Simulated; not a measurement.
# O6Ga2Sn2, a composed functional: a self-consistent calculation at fixed positions

Program: an electronic-structure code (development build), plane waves with its own PAW datasets. The cell is a known structure type with other elements put in, at an estimated volume, with no exact symmetry. It was generated, and needn't be a real material.

## Input

Lengths are in Å, energies in eV and positions fractional. Keys for the starting density, mixing and convergence are left out.

```yaml
crystal:
  lattice:
    - [1.58735445, 2.83563911, 0.01220384]
    - [-1.66745321, 2.8818844, 0.0286278]
    - [-0.05973814, 0.08574216, 11.98497567]
  atoms:
    - { symbol: O, position: [0.332692, 0.304388, 0.084246] }
    - { symbol: O, position: [0.7137, 0.630619, 0.59761] }
    - { symbol: O, position: [0.360234, 0.377862, 0.409436] }
    - { symbol: O, position: [0.528059, 0.710119, 0.906792] }
    - { symbol: O, position: [0.024293, 0.958811, 0.244592] }
    - { symbol: O, position: [0.975351, 0.028502, 0.748776] }
    - { symbol: Ga, position: [0.277801, 0.336377, 0.27945] }
    - { symbol: Ga, position: [0.648094, 0.638014, 0.749764] }
    - { symbol: Sn, position: [0.053655, 0.971965, 0.02925] }
    - { symbol: Sn, position: [0.931912, 0.998301, 0.515961] }
kpoints:
  mp_grid: { grid: [6, 6, 2], shift: [0.5, 0.0, 0.0] }
magnetization:
  spin_polarized: false
scf:
  occupations: { method: fermi_dirac, width: 0.0453 }
  lower_state_search: "off"
hamiltonian:
  pseudopotentials: { kind: paw }
  xc: { exchange: slater, correlation: lyp }
basis:
  ecutwfc: 420
```

## Result

- Free energy: -22269.6429 eV per cell, -2226.9643 eV per atom (its zero depends on the PAW datasets)
- Energy extrapolated to zero smearing: -22269.6305 eV per cell
- Valence electrons: 90
- k-points at the start of the run: 36
- Spin: not polarised

Electrons near each atom are the smooth valence density's integral over a sphere (radii in Å: O 0.95, Ga 1.40, Sn 1.40). The spheres may overlap, only waves up to 11 Å⁻¹ are summed, and the values aren't ionic charges.

| Atom | Electrons |
|---|---|
| O 1 | 5.81 |
| O 2 | 5.82 |
| O 3 | 5.89 |
| O 4 | 5.66 |
| O 5 | 5.72 |
| O 6 | 5.79 |
| Ga 7 | 13.84 |
| Ga 8 | 13.62 |
| Sn 9 | 12.89 |
| Sn 10 | 12.70 |

Long-wave Fourier components of the smooth valence density, as its integral over the cell times exp(-iG·r), in electrons:

| h k l | d, Å | Re | Im |
|---|---|---|---|
| 0 0 1 | 11.984 | -2.12 | -0.34 |
| 0 0 2 | 5.992 | -1.71 | -2.69 |
| 0 0 3 | 3.994 | 4.95 | -3.98 |
| 0 0 4 | 2.996 | 26.1 | -13.8 |
| 0 1 0 | 2.862 | 5.23 | 1.20 |
| 1 1 0 | 2.858 | 9.63 | -0.70 |
| 1 0 0 | 2.794 | 5.96 | -3.05 |
| 0 1 1 | 2.794 | -16.0 | 0.94 |
| 1 1 1 | 2.789 | 24.2 | -2.57 |
| 0 1 -1 | 2.774 | 23.0 | 4.10 |
| 1 1 -1 | 2.771 | -20.4 | -10.9 |
| 1 0 -1 | 2.722 | 21.8 | -2.46 |
| 1 0 1 | 2.720 | -25.2 | -11.5 |
| 0 1 2 | 2.599 | 13.4 | -4.90 |

This state isn't known to be the ground state.
